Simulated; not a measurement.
# Cu4Rb4O8, PBE +U: a self-consistent calculation at fixed positions

Program: an electronic-structure code (development build), plane waves with its own PAW datasets. The cell is a known structure type with other elements put in, at an estimated volume. It was generated, and needn't be a real material.

## Input

Lengths are in Å, energies in eV and positions fractional. Keys for the starting density, mixing and convergence are left out.

```yaml
crystal:
  lattice:
    - [0.0, 5.98639636, 0.0]
    - [-1.7281243, 2.99319818, 13.65689733]
    - [1.7281243, 2.99319818, 13.65689733]
  atoms:
    - { symbol: Cu, position: [0.208335, 0.125005, 0.124995] }
    - { symbol: Cu, position: [0.708335, 0.625005, 0.624995] }
    - { symbol: Cu, position: [0.291665, 0.375005, 0.374995] }
    - { symbol: Cu, position: [0.791665, 0.875005, 0.874995] }
    - { symbol: Rb, position: [0.0, 0.0, 0.0] }
    - { symbol: Rb, position: [0.5, 0.5, 0.5] }
    - { symbol: Rb, position: [0.25, 0.75, 0.75] }
    - { symbol: Rb, position: [0.75, 0.25, 0.25] }
    - { symbol: O, position: [0.290385, 0.042955, 0.042945] }
    - { symbol: O, position: [0.790385, 0.542955, 0.542945] }
    - { symbol: O, position: [0.373715, 0.292955, 0.292945] }
    - { symbol: O, position: [0.873715, 0.792955, 0.792945] }
    - { symbol: O, position: [0.126285, 0.207055, 0.207045] }
    - { symbol: O, position: [0.626285, 0.707055, 0.707045] }
    - { symbol: O, position: [0.20962, 0.45705, 0.45705] }
    - { symbol: O, position: [0.70962, 0.95705, 0.95705] }
kpoints:
  mp_grid: { grid: [3, 5, 5], shift: [0.0, 0.5, 0.5] }
magnetization:
  spin_polarized: true
scf:
  occupations: { method: fermi_dirac }
hamiltonian:
  pseudopotentials: { kind: paw }
  xc: pbe
  hubbard:
    projectors: all-electron-ortho-atomic
    sites: [{ species: Cu, l: d, u_eff: 2.49 }]
basis:
  ecutwfc: 420
```

## Result

- Free energy: -44078.1583 eV per cell, -2754.8849 eV per atom (its zero depends on the PAW datasets)
- Energy extrapolated to zero smearing: -44078.0236 eV per cell
- Valence electrons: 160
- k-points at the start of the run: 24
- Spin: collinear
- Total spin moment of the cell: about 8.0 μB

Electrons near each atom are the smooth valence density's integral over a sphere (radii in Å: Cu 1.40, Rb 1.40, O 0.95). The spheres may overlap, only waves up to 11 Å⁻¹ are summed, and the values aren't ionic charges. The spin moments are the program's own, from other spheres that don't overlap.

| Atom | Electrons | Spin moment, μB |
|---|---|---|
| Cu 1 | 17.94 | 0.09 |
| Cu 2 | 17.94 | 0.09 |
| Cu 3 | 17.94 | 0.09 |
| Cu 4 | 17.94 | 0.09 |
| Rb 5 | 7.78 | 0.22 |
| Rb 6 | 7.78 | 0.22 |
| Rb 7 | 7.78 | 0.22 |
| Rb 8 | 7.78 | 0.22 |
| O 9 | 5.42 | 0.80 |
| O 10 | 5.42 | 0.80 |
| O 11 | 5.42 | 0.80 |
| O 12 | 5.42 | 0.80 |
| O 13 | 5.42 | 0.80 |
| O 14 | 5.42 | 0.80 |
| O 15 | 5.42 | 0.80 |
| O 16 | 5.42 | 0.80 |

Long-wave Fourier components of the smooth valence density, as the integral over the cell of the density times exp(-iG·r), in electrons:

| h k l | d, Å | Re | Im |
|---|---|---|---|
| 0 2 2 | 6.828 | -19.4 | 0.00 |
| 0 4 4 | 3.414 | 59.3 | 0.00 |
| 1 0 1 | 2.993 | -30.0 | 0.00 |
| 1 1 0 | 2.993 | -30.0 | 0.00 |
| 2 1 1 | 2.993 | -30.0 | 0.00 |
| 1 0 -1 | 2.924 | 65.3 | 0.00 |
| 1 1 2 | 2.924 | -65.3 | 0.00 |
| 1 2 1 | 2.924 | -65.3 | 0.00 |
| 1 -1 0 | 2.924 | 65.3 | 0.00 |
| 2 0 0 | 2.924 | -65.3 | 0.00 |
| 2 2 2 | 2.924 | 65.3 | 0.00 |
| 1 2 3 | 2.741 | 34.8 | 0.00 |
| 1 -1 -2 | 2.741 | 34.8 | 0.00 |
| 1 3 2 | 2.741 | 34.8 | 0.00 |

This state isn't known to be the ground state.
